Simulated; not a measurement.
# FeF6Rb2K, PBE: a self-consistent calculation at fixed positions

Program: an electronic-structure code (development build), plane waves with its own PAW datasets. The cell matches entry 1518173 of the Crystallography Open Database, at 0.970 times its volume per atom.

## Input

Lengths are in Å, energies in eV and positions fractional. Keys for the starting density, mixing and convergence are left out.

```yaml
crystal:
  lattice:
    - [0.0, 4.390022, 4.390022]
    - [4.390022, 0.0, 4.390022]
    - [4.390022, 4.390022, 0.0]
  atoms:
    - { symbol: Fe, position: [0.0, 0.0, 0.0] }
    - { symbol: F, position: [0.7843, 0.2157, 0.2157] }
    - { symbol: F, position: [0.2157, 0.7843, 0.2157] }
    - { symbol: F, position: [0.2157, 0.7843, 0.7843] }
    - { symbol: F, position: [0.7843, 0.2157, 0.7843] }
    - { symbol: F, position: [0.2157, 0.2157, 0.7843] }
    - { symbol: F, position: [0.7843, 0.7843, 0.2157] }
    - { symbol: Rb, position: [0.25, 0.25, 0.25] }
    - { symbol: Rb, position: [0.75, 0.75, 0.75] }
    - { symbol: K, position: [0.5, 0.5, 0.5] }
kpoints:
  mp_grid: { grid: [4, 4, 4], shift: [0.0, 0.0, 0.0] }
magnetization:
  spin_polarized: false
scf:
  occupations: { method: fermi_dirac }
  lower_state_search: "off"
hamiltonian:
  pseudopotentials: { kind: paw }
  xc: pbe
basis:
  ecutwfc: 420
```

## Result

- Free energy: -17411.4953 eV per cell, -1741.1495 eV per atom (its zero depends on the PAW datasets)
- Energy extrapolated to zero smearing: -17411.3614 eV per cell
- Valence electrons: 85
- k-points at the start of the run: 8
- Spin: not polarised

Electrons near each atom are the smooth valence density's integral over a sphere (radii in Å: Fe 1.40, F 0.96, Rb 1.40, K 1.40). The spheres may overlap, only waves up to 11 Å⁻¹ are summed, and the values aren't ionic charges.

| Atom | Electrons |
|---|---|
| Fe 1 | 16.73 |
| F 2 | 6.71 |
| F 3 | 6.71 |
| F 4 | 6.71 |
| F 5 | 6.71 |
| F 6 | 6.71 |
| F 7 | 6.71 |
| Rb 8 | 7.44 |
| Rb 9 | 7.44 |
| K 10 | 7.94 |

Long-wave Fourier components of the smooth valence density, as its integral over the cell times exp(-iG·r), in electrons:

| h k l | d, Å | Re | Im |
|---|---|---|---|
| 0 0 1 | 5.069 | 15.1 | 0.00 |
| 0 1 0 | 5.069 | 15.1 | 0.00 |
| 1 0 0 | 5.069 | 15.1 | 0.00 |
| 1 1 1 | 5.069 | 15.1 | 0.00 |
| 0 1 1 | 4.390 | 21.7 | 0.00 |
| 1 0 1 | 4.390 | 21.7 | 0.00 |
| 1 1 0 | 4.390 | 21.7 | 0.00 |
| 1 2 1 | 3.104 | 16.2 | 0.00 |
| 2 1 1 | 3.104 | 16.2 | 0.00 |
| 0 1 -1 | 3.104 | 16.2 | 0.00 |
| 1 0 -1 | 3.104 | 16.2 | 0.00 |
| 1 1 2 | 3.104 | 16.2 | 0.00 |
| 1 -1 0 | 3.104 | 16.2 | 0.00 |
| 0 1 2 | 2.647 | 4.15 | 0.00 |

This state isn't known to be the ground state.
